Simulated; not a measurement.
# VB, a composed functional: a self-consistent calculation at fixed positions

Program: an electronic-structure code (development build), plane waves with its own PAW datasets. The cell is a known structure type with other elements put in, at an estimated volume. It was generated, and needn't be a real material.

## Input

Lengths are in Å, energies in eV and positions fractional. Keys for the starting density, mixing and convergence are left out.

```yaml
crystal:
  lattice:
    - [0.0, 2.074734, 2.074734]
    - [2.074734, 0.0, 2.074734]
    - [2.074734, 2.074734, 0.0]
  atoms:
    - { symbol: V, position: [0.25, 0.25, 0.25], spin: 1.4 }
    - { symbol: B, position: [0.0, 0.0, 0.0] }
  symmetry: { detect: false, time_reversal: true }
kpoints:
  mp_grid: { grid: [5, 5, 5], shift: [0, 0, 0] }
magnetization:
  spin_polarized: true
scf:
  occupations: { method: fermi_dirac }
hamiltonian:
  pseudopotentials: { kind: paw }
  xc: { exchange: pbe, correlation: pbe, exx: { coeff: 0.429 } }
basis:
  ecutwfc: 420
```

## Result

- Free energy: -3063.3935 eV per cell, -1531.6967 eV per atom (its zero depends on the PAW datasets)
- Energy extrapolated to zero smearing: -3063.3933 eV per cell
- Valence electrons: 16
- k-points at the start of the run: 63
- Spin: collinear
- Total spin moment of the cell: about -0.1 μB

Electrons near each atom are the smooth valence density's integral over a sphere (radii in Å: V 1.40, B 1.15). The spheres may overlap, only waves up to 11 Å⁻¹ are summed, and the values aren't ionic charges. The spin moments are the program's own, from other spheres that don't overlap.

| Atom | Electrons | Spin moment, μB |
|---|---|---|
| V 1 | 13.76 | -0.06 |
| B 2 | 4.22 | -0.02 |

Long-wave Fourier components of the smooth valence density, as the integral over the cell of the density times exp(-iG·r), in electrons:

| h k l | d, Å | Re | Im |
|---|---|---|---|
| 0 0 1 | 2.396 | 1.03 | -6.89 |
| 0 1 0 | 2.396 | 1.02 | -6.89 |
| 1 0 0 | 2.396 | 1.03 | -6.89 |
| 1 1 1 | 2.396 | 1.03 | 6.89 |
| 0 1 1 | 2.075 | -5.22 | 0.00 |
| 1 0 1 | 2.075 | -5.22 | 0.00 |
| 1 1 0 | 2.075 | -5.19 | 0.00 |
| 0 1 -1 | 1.467 | 3.69 | 0.00 |
| 1 0 -1 | 1.467 | 3.70 | 0.00 |
| 1 1 2 | 1.467 | 3.68 | 0.00 |
| 1 2 1 | 1.467 | 3.69 | 0.00 |
| 1 -1 0 | 1.467 | 3.68 | 0.00 |
| 2 1 1 | 1.467 | 3.70 | 0.00 |
| 0 1 2 | 1.251 | -0.08 | 2.46 |

A later search on this cell and these settings reached a lower state, so the state above isn't the ground state.
